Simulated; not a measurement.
# NdF3Rb, r2SCAN +U with spin-orbit coupling: a self-consistent calculation at fixed positions

Program: an electronic-structure code (development build), plane waves with its own PAW datasets. The cell is a known structure type with other elements put in, at an estimated volume. It was generated, and needn't be a real material.

## Input

Lengths are in Å, energies in eV and positions fractional. Keys for the starting density, mixing and convergence are left out.

```yaml
crystal:
  lattice:
    - [5.08879145, 0.0, 0.0]
    - [0.0, 5.08879145, 0.0]
    - [0.0, 0.0, 5.08879145]
  atoms:
    - { symbol: Nd, position: [0.0, 0.0, 0.0] }
    - { symbol: F, position: [0.5, 0.0, 0.0] }
    - { symbol: F, position: [0.0, 0.5, 0.0] }
    - { symbol: F, position: [0.0, 0.0, 0.5] }
    - { symbol: Rb, position: [0.5, 0.5, 0.5] }
kpoints:
  mp_grid: { grid: [4, 4, 4], shift: [0.0, 0.0, 0.0] }
magnetization:
  noncollinear: true
  spin_orbit: true
scf:
  occupations: { method: gaussian, width: 0.0474 }
hamiltonian:
  pseudopotentials: { kind: paw_fr }
  xc: r2scan
  hubbard:
    projectors: all-electron-ortho-atomic
    sites: [{ species: Nd, l: f, u_eff: 3.98 }]
    double_counting: amf
basis:
  ecutwfc: 500
```

## Result

- Free energy: -13041.9163 eV per cell, -2608.3833 eV per atom (its zero depends on the PAW datasets)
- Energy extrapolated to zero smearing: -13041.9136 eV per cell
- Valence electrons: 44
- k-points at the start of the run: 36 (the crystal's symmetry wasn't imposed)
- Spin: spinor wavefunctions, with every site's spin moment under 0.01 μB

Electrons near each atom are the smooth valence density's integral over a sphere (radii in Å: Nd 1.40, F 0.96, Rb 1.40). The spheres may overlap, only waves up to 11 Å⁻¹ are summed, and the values aren't ionic charges.

| Atom | Electrons |
|---|---|
| Nd 1 | 11.58 |
| F 2 | 6.69 |
| F 3 | 6.69 |
| F 4 | 6.69 |
| Rb 5 | 7.41 |

Eigenvalues of the Hubbard occupation matrices (spin and orbital together):

- Nd 1 4f: 0.00 0.00 0.00 0.00 0.00 0.00 0.01 0.01 0.01 0.01 0.95 0.95 0.99 0.99

Long-wave Fourier components of the smooth valence density, as its integral over the cell times exp(-iG·r), in electrons:

| h k l | d, Å | Re | Im |
|---|---|---|---|
| 0 0 1 | 5.089 | 10.5 | 0.00 |
| 0 1 0 | 5.089 | 10.5 | 0.00 |
| 1 0 0 | 5.089 | 10.5 | 0.00 |
| 0 1 1 | 3.598 | 7.18 | 0.00 |
| 0 1 -1 | 3.598 | 7.17 | 0.00 |
| 1 0 1 | 3.598 | 7.18 | 0.00 |
| 1 0 -1 | 3.598 | 7.17 | 0.00 |
| 1 1 0 | 3.598 | 7.17 | 0.00 |
| 1 -1 0 | 3.598 | 7.18 | 0.00 |
| 1 1 1 | 2.938 | -13.9 | 0.00 |
| 1 1 -1 | 2.938 | -13.9 | 0.00 |
| 1 -1 1 | 2.938 | -13.9 | 0.00 |
| 1 -1 -1 | 2.938 | -13.9 | 0.00 |
| 0 0 2 | 2.544 | 23.8 | 0.00 |

A later search on this cell and these settings reached a lower state, so the state above isn't the ground state. An open f shell has many self-consistent states, and a run often ends in a higher one.
